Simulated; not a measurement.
# LuSe, PBE: a self-consistent calculation at fixed positions

Program: an electronic-structure code (development build), plane waves with its own PAW datasets. The cell is a known structure type with other elements put in, at an estimated volume. It was generated, and needn't be a real material.

## Input

Lengths are in Å, energies in eV and positions fractional. Keys for the starting density, mixing and convergence are left out.

```yaml
crystal:
  lattice:
    - [0.0, 2.743907, 2.743907]
    - [2.743907, 0.0, 2.743907]
    - [2.743907, 2.743907, 0.0]
  atoms:
    - { symbol: Lu, position: [0.0, 0.0, 0.0] }
    - { symbol: Se, position: [0.5, 0.5, 0.5] }
kpoints:
  mp_grid: { grid: [6, 6, 6], shift: [0.0, 0.0, 0.0] }
magnetization:
  spin_polarized: false
scf:
  occupations: { method: fermi_dirac, width: 0.1482 }
  lower_state_search: "off"
hamiltonian:
  pseudopotentials: { kind: paw }
  xc: pbe
basis:
  ecutwfc: 420
```

## Result

- Free energy: -20204.5057 eV per cell, -10102.2529 eV per atom (its zero depends on the PAW datasets)
- Energy extrapolated to zero smearing: -20204.4792 eV per cell
- Valence electrons: 41
- k-points at the start of the run: 16
- Spin: not polarised

Electrons near each atom are the smooth valence density's integral over a sphere (radii in Å: Lu 1.40, Se 1.40). The spheres may overlap, only waves up to 11 Å⁻¹ are summed, and the values aren't ionic charges.

| Atom | Electrons |
|---|---|
| Lu 1 | 23.05 |
| Se 2 | 15.38 |

Long-wave Fourier components of the smooth valence density, as its integral over the cell times exp(-iG·r), in electrons:

| h k l | d, Å | Re | Im |
|---|---|---|---|
| 0 0 1 | 3.168 | 6.43 | 0.00 |
| 0 1 0 | 3.168 | 6.43 | 0.00 |
| 1 0 0 | 3.168 | 6.43 | 0.00 |
| 1 1 1 | 3.168 | 6.43 | 0.00 |
| 0 1 1 | 2.744 | 26.5 | 0.00 |
| 1 0 1 | 2.744 | 26.5 | 0.00 |
| 1 1 0 | 2.744 | 26.5 | 0.00 |
| 1 2 1 | 1.940 | 19.7 | 0.00 |
| 2 1 1 | 1.940 | 19.7 | 0.00 |
| 0 1 -1 | 1.940 | 19.7 | 0.00 |
| 1 0 -1 | 1.940 | 19.7 | 0.00 |
| 1 1 2 | 1.940 | 19.7 | 0.00 |
| 1 -1 0 | 1.940 | 19.7 | 0.00 |
| 0 1 2 | 1.655 | 3.69 | 0.00 |

This state isn't known to be the ground state.
